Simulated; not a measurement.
# Re2O4, PBE +U: a self-consistent calculation at fixed positions

Program: an electronic-structure code (development build), plane waves with its own PAW datasets. The cell is a known structure type with other elements put in, at an estimated volume. It was generated, and needn't be a real material.

## Input

Lengths are in Å, energies in eV and positions fractional. Keys for the starting density, mixing and convergence are left out.

```yaml
crystal:
  lattice:
    - [4.60835962, 0.0, 0.0]
    - [0.0, 4.60835962, 0.0]
    - [0.0, 0.0, 3.02931292]
  symmetry: { detect: false, time_reversal: true }
  atoms:
    - { symbol: Re, position: [0.0, 0.0, 0.0], spin: 3.0 }
    - { symbol: Re, position: [0.5, 0.5, 0.5], spin: 3.0 }
    - { symbol: O, position: [0.304, 0.304, 0.0] }
    - { symbol: O, position: [0.696, 0.696, 0.0] }
    - { symbol: O, position: [0.804, 0.196, 0.5] }
    - { symbol: O, position: [0.196, 0.804, 0.5] }
kpoints:
  mp_grid: { grid: [4, 4, 6], shift: [0.5, 0.5, 0.5] }
magnetization:
  spin_polarized: true
scf:
  occupations: { method: fermi_dirac, width: 0.0185 }
hamiltonian:
  pseudopotentials: { kind: paw }
  xc: pbe
  hubbard:
    projectors: all-electron-ortho-atomic
    sites: [{ species: Re, l: d, u_eff: 3.25 }]
basis:
  ecutwfc: 420
```

## Result

- Free energy: -23997.5211 eV per cell, -3999.5868 eV per atom (its zero depends on the PAW datasets)
- Energy extrapolated to zero smearing: -23997.5211 eV per cell
- Valence electrons: 54
- k-points at the start of the run: 48
- Spin: collinear
- Total spin moment of the cell: about 0.0 μB

Electrons near each atom are the smooth valence density's integral over a sphere (radii in Å: Re 1.40, O 0.95). The spheres may overlap, only waves up to 11 Å⁻¹ are summed, and the values aren't ionic charges. The spin moments are the program's own, from other spheres that don't overlap.

| Atom | Electrons | Spin moment, μB |
|---|---|---|
| Re 1 | 14.30 | -1.34 |
| Re 2 | 14.30 | 1.34 |
| O 3 | 5.89 | 0.06 |
| O 4 | 5.89 | 0.06 |
| O 5 | 5.89 | -0.06 |
| O 6 | 5.89 | -0.06 |

Long-wave Fourier components of the smooth valence density, as its integral over the cell times exp(-iG·r), in electrons:

| h k l | d, Å | Re | Im |
|---|---|---|---|
| 1 1 0 | 3.259 | 19.5 | 0.00 |
| 1 -1 0 | 3.259 | 19.5 | 0.00 |
| 0 1 1 | 2.531 | 8.12 | 0.00 |
| 0 1 -1 | 2.531 | 8.12 | 0.00 |
| 1 0 1 | 2.531 | 8.12 | 0.00 |
| 1 0 -1 | 2.531 | 8.12 | 0.00 |
| 0 2 0 | 2.304 | 0.58 | 0.00 |
| 2 0 0 | 2.304 | 0.58 | 0.00 |
| 1 1 1 | 2.219 | -12.3 | 0.00 |
| 1 1 -1 | 2.219 | -12.3 | 0.00 |
| 1 -1 1 | 2.219 | 12.3 | 0.00 |
| 1 -1 -1 | 2.219 | 12.3 | 0.00 |
| 1 2 0 | 2.061 | 7.51 | 0.00 |
| 1 -2 0 | 2.061 | -7.51 | 0.00 |

This state isn't known to be the ground state.
